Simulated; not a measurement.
# B2Os3Lu, a composed functional: a self-consistent calculation at fixed positions

Program: an electronic-structure code (development build), plane waves with its own PAW datasets. The cell is strained, with displaced atoms. It was generated, and needn't be a real material.

## Input

Lengths are in Å, energies in eV and positions fractional. Keys for the starting density, mixing and convergence are left out.

```yaml
crystal:
  lattice:
    - [5.530265, -0.090474, 0.218911]
    - [-2.843485, 4.762858, -0.083831]
    - [0.122959, 0.016619, 3.042537]
  atoms:
    - { symbol: B, position: [0.332118, 0.662406, 0.006888], spin: 0.0 }
    - { symbol: B, position: [0.67103, 0.336247, 0.990661], spin: 0.0 }
    - { symbol: Os, position: [0.500836, 0.998407, 0.513254], spin: 1.4 }
    - { symbol: Os, position: [0.490112, 0.494001, 0.491163], spin: -1.4 }
    - { symbol: Os, position: [0.008218, 0.506663, 0.488074], spin: 1.4 }
    - { symbol: Lu, position: [0.002671, 0.000722, 0.001289], spin: 0.0 }
  symmetry: { detect: false, time_reversal: true }
kpoints:
  mp_grid: { grid: [2, 2, 4], shift: [0, 0, 0] }
magnetization:
  spin_polarized: true
scf:
  occupations: { method: cold, width: 0.0707 }
hamiltonian:
  pseudopotentials: { kind: paw }
  xc: { preset: r2scan0, exx: 0.119 }
basis:
  ecutwfc: 500
```

## Result

The hybrid ran on the mesh above. Its free energy and density were then corrected to a 4×4×6 mesh, by adding the change that an r2SCAN run showed between the two meshes.

- Free energy: -49243.6659 eV per cell, -8207.2777 eV per atom (its zero depends on the PAW datasets)
- Valence electrons: 79
- k-points at the start of the run: 12
- Spin: collinear
- Total spin moment of the cell: about 0.2 μB

Electrons near each atom are the smooth valence density's integral over a sphere (radii in Å: B 1.15, Os 1.40, Lu 1.40). The spheres may overlap, only waves up to 11 Å⁻¹ are summed, and the values aren't ionic charges. The spin moments are the program's own, from other spheres that don't overlap.

| Atom | Electrons | Spin moment, μB |
|---|---|---|
| B 1 | 3.42 | -0.01 |
| B 2 | 3.27 | -0.01 |
| Os 3 | 15.25 | 0.16 |
| Os 4 | 15.24 | 0.04 |
| Os 5 | 15.33 | 0.20 |
| Lu 6 | 22.92 | -0.02 |

Long-wave Fourier components of the smooth valence density, as its integral over the cell times exp(-iG·r), in electrons:

| h k l | d, Å | Re | Im |
|---|---|---|---|
| 1 -1 0 | 4.832 | 6.25 | 0.41 |
| 0 1 0 | 4.715 | 6.15 | 0.08 |
| 1 0 0 | 4.692 | 6.31 | -1.71 |
| 0 0 1 | 3.035 | -7.42 | -0.56 |
| 1 -2 0 | 2.771 | 10.2 | 0.42 |
| 2 -1 0 | 2.757 | 10.2 | -0.91 |
| 1 1 0 | 2.692 | 10.0 | 1.19 |
| 1 -1 1 | 2.647 | 22.7 | -1.21 |
| 1 0 1 | 2.640 | 22.4 | -0.36 |
| 0 1 1 | 2.567 | 22.1 | 1.33 |
| 0 1 -1 | 2.537 | 21.7 | -1.65 |
| 1 -1 -1 | 2.499 | 21.3 | 0.08 |
| 1 0 -1 | 2.466 | 21.4 | 1.41 |
| 2 -2 0 | 2.416 | 34.7 | -0.35 |

This state isn't known to be the ground state.
